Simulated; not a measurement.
# Lu2Si2O7, r2SCAN: a self-consistent calculation at fixed positions

Program: an electronic-structure code (development build), plane waves with its own PAW datasets. The cell is strained, with displaced atoms. It was generated, and needn't be a real material.

## Input

Lengths are in Å, energies in eV and positions fractional. Keys for the starting density, mixing and convergence are left out.

```yaml
crystal:
  lattice:
    - [3.317383, 4.371417, -0.147917]
    - [3.347942, -4.394806, 0.066351]
    - [1.020327, 0.108381, -4.646381]
  atoms:
    - { symbol: Lu, position: [0.301791, 0.689584, 0.987615] }
    - { symbol: Lu, position: [0.694159, 0.304792, 0.007934] }
    - { symbol: Si, position: [0.218008, 0.227581, 0.599464] }
    - { symbol: Si, position: [0.772022, 0.781418, 0.419823] }
    - { symbol: O, position: [0.002907, 0.998673, 0.503911] }
    - { symbol: O, position: [0.391406, 0.382733, 0.277937] }
    - { symbol: O, position: [0.615988, 0.619631, 0.716766] }
    - { symbol: O, position: [0.38614, 0.084292, 0.772107] }
    - { symbol: O, position: [0.907108, 0.604073, 0.219773] }
    - { symbol: O, position: [0.609863, 0.905877, 0.223428] }
    - { symbol: O, position: [0.078444, 0.393846, 0.771154] }
kpoints:
  mp_grid: { grid: [4, 4, 4], shift: [0.5, 0.5, 0.0] }
magnetization:
  spin_polarized: false
scf:
  occupations: { method: fermi_dirac }
  lower_state_search: "off"
hamiltonian:
  pseudopotentials: { kind: paw }
  xc: r2scan
basis:
  ecutwfc: 500
```

## Result

- Free energy: -34765.1860 eV per cell, -3160.4715 eV per atom (its zero depends on the PAW datasets)
- Energy extrapolated to zero smearing: -34765.1860 eV per cell
- Valence electrons: 100
- k-points at the start of the run: 32
- Spin: not polarised

Electrons near each atom are the smooth valence density's integral over a sphere (radii in Å: Lu 1.40, Si 1.40, O 0.95). The spheres may overlap, only waves up to 11 Å⁻¹ are summed, and the values aren't ionic charges.

| Atom | Electrons |
|---|---|
| Lu 1 | 23.10 |
| Lu 2 | 23.15 |
| Si 3 | 7.32 |
| Si 4 | 7.42 |
| O 5 | 6.00 |
| O 6 | 5.92 |
| O 7 | 5.99 |
| O 8 | 5.89 |
| O 9 | 5.92 |
| O 10 | 5.90 |
| O 11 | 6.00 |

Long-wave Fourier components of the smooth valence density, as the integral over the cell of the density times exp(-iG·r), in electrons:

| h k l | d, Å | Re | Im |
|---|---|---|---|
| 0 1 0 | 5.260 | -16.4 | 0.07 |
| 1 0 0 | 5.172 | -15.3 | 0.28 |
| 0 0 1 | 4.629 | 33.7 | 0.91 |
| 1 -1 0 | 4.379 | -18.2 | -0.06 |
| 1 0 1 | 3.877 | -7.51 | 0.59 |
| 0 1 1 | 3.777 | -13.6 | -0.07 |
| 1 -1 1 | 3.261 | -38.6 | -0.69 |
| 1 1 0 | 3.246 | 20.6 | 0.08 |
| 0 1 -1 | 3.236 | -19.8 | -0.35 |
| 1 0 -1 | 3.138 | -23.0 | -0.48 |
| 1 -1 -1 | 3.107 | -34.2 | 0.70 |
| 1 1 1 | 2.996 | 39.7 | 1.46 |
| 1 -2 0 | 2.680 | 26.2 | -0.95 |
| 2 -1 0 | 2.645 | 23.4 | 0.46 |

This state isn't known to be the ground state.
